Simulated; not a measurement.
# GaHTeCa, r2SCAN: a self-consistent calculation at fixed positions

Program: an electronic-structure code (development build), plane waves with its own PAW datasets. The cell is a known structure type with other elements put in, at an estimated volume. It was generated, and needn't be a real material.

## Input

Lengths are in Å, energies in eV and positions fractional. Keys for the starting density, mixing and convergence are left out.

```yaml
crystal:
  lattice:
    - [2.236071, 3.872984, 0.0]
    - [-2.236071, 3.872984, 0.0]
    - [0.0, 0.0, 5.170939]
  atoms:
    - { symbol: Ga, position: [0.6667, 0.6666, 0.5652] }
    - { symbol: H, position: [0.6667, 0.6666, 0.9293] }
    - { symbol: Te, position: [0.3333, 0.3334, 0.4243] }
    - { symbol: Ca, position: [0.0, 0.0, 0.0] }
kpoints:
  mp_grid: { grid: [5, 5, 4], shift: [0.0, 0.0, 0.0] }
magnetization:
  spin_polarized: false
scf:
  occupations: { method: fermi_dirac }
  lower_state_search: "off"
hamiltonian:
  pseudopotentials: { kind: paw }
  xc: r2scan
basis:
  ecutwfc: 500
```

## Result

- Free energy: -12623.7076 eV per cell, -3155.9269 eV per atom (its zero depends on the PAW datasets)
- Energy extrapolated to zero smearing: -12623.6830 eV per cell
- Valence electrons: 40
- k-points at the start of the run: 33
- Spin: not polarised

Electrons near each atom are the smooth valence density's integral over a sphere (radii in Å: Ga 1.40, H 0.66, Te 1.40, Ca 1.40). The spheres may overlap, only waves up to 11 Å⁻¹ are summed, and the values aren't ionic charges.

| Atom | Electrons |
|---|---|
| Ga 1 | 12.09 |
| H 2 | 0.62 |
| Te 3 | 14.21 |
| Ca 4 | 8.30 |

Long-wave Fourier components of the smooth valence density, as its integral over the cell times exp(-iG·r), in electrons:

| h k l | d, Å | Re | Im |
|---|---|---|---|
| 0 0 1 | 5.171 | -13.4 | -1.22 |
| 0 1 0 | 3.873 | -4.61 | -0.20 |
| 1 1 0 | 3.873 | -4.60 | 0.20 |
| 1 0 0 | 3.873 | -4.60 | -0.20 |
| 0 1 1 | 3.100 | 6.60 | 0.90 |
| 0 1 -1 | 3.100 | 21.2 | 0.50 |
| 1 0 1 | 3.100 | 6.59 | 0.90 |
| 1 0 -1 | 3.100 | 21.2 | 0.50 |
| 1 1 1 | 3.100 | 21.2 | -0.50 |
| 1 1 -1 | 3.100 | 6.59 | -0.90 |
| 0 0 2 | 2.586 | 15.7 | 0.93 |
| 1 2 0 | 2.236 | 19.2 | 0.00 |
| 1 -1 0 | 2.236 | 19.2 | 0.00 |
| 2 1 0 | 2.236 | 19.2 | 0.00 |

This state isn't known to be the ground state.
